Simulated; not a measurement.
# CH4, PBE: a self-consistent calculation at fixed positions

Program: an electronic-structure code (development build), plane waves with its own PAW datasets. The system is an isolated atom, molecule or cluster in a periodic box.

## Input

Lengths are in Å, energies in eV and positions fractional. Keys for the starting density, mixing and convergence are left out.

```yaml
crystal:
  lattice:
    - [9.626261, 0.0, 0.0]
    - [0.0, 10.008842, 0.0]
    - [0.0, 0.0, 9.632747]
  atoms:
    - { symbol: C, position: [0.469800614, 0.508189337, 0.52261132] }
    - { symbol: H, position: [0.573228545, 0.487920575, 0.535489257] }
    - { symbol: H, position: [0.444829437, 0.589541588, 0.573515937] }
    - { symbol: H, position: [0.426771455, 0.410458412, 0.563471744] }
    - { symbol: H, position: [0.449560634, 0.504107416, 0.426484063] }
kpoints:
  mp_grid: { grid: [1, 1, 1], shift: [0.0, 0.0, 0.0] }
magnetization:
  spin_polarized: false
scf:
  occupations: { method: fixed }
  lower_state_search: "off"
hamiltonian:
  pseudopotentials: { kind: paw }
  xc: pbe
basis:
  ecutwfc: 420
```

## Result

- Free energy: -314.7287 eV per cell, -62.9457 eV per atom (its zero depends on the PAW datasets)
- Valence electrons: 8
- k-points at the start of the run: 1
- Spin: not polarised

Electrons near each atom are the smooth valence density's integral over a sphere (radii in Å: C 1.06, H 0.66). The spheres may overlap, only waves up to 11 Å⁻¹ are summed, and the values aren't ionic charges.

| Atom | Electrons |
|---|---|
| C 1 | 4.92 |
| H 2 | 0.96 |
| H 3 | 1.02 |
| H 4 | 0.82 |
| H 5 | 1.08 |

Long-wave Fourier components of the smooth valence density, as its integral over the cell times exp(-iG·r), in electrons:

| h k l | d, Å | Re | Im |
|---|---|---|---|
| 0 1 0 | 10.009 | -7.38 | 0.15 |
| 0 0 1 | 9.633 | -7.31 | 1.12 |
| 1 0 0 | 9.626 | -7.26 | -1.35 |
| 0 1 1 | 6.941 | 6.74 | -1.11 |
| 0 1 -1 | 6.941 | 6.77 | 0.83 |
| 1 1 0 | 6.938 | 6.73 | 1.02 |
| 1 -1 0 | 6.938 | 6.69 | 1.36 |
| 1 0 1 | 6.809 | 6.83 | 0.20 |
| 1 0 -1 | 6.809 | 6.46 | 2.20 |
| 1 1 1 | 5.630 | -6.28 | -0.05 |
| 1 1 -1 | 5.630 | -6.05 | -1.77 |
| 1 -1 1 | 5.630 | -6.30 | -0.34 |
| 1 -1 -1 | 5.630 | -5.97 | -2.08 |
| 0 2 0 | 5.004 | 5.81 | -0.27 |

This state isn't known to be the ground state.
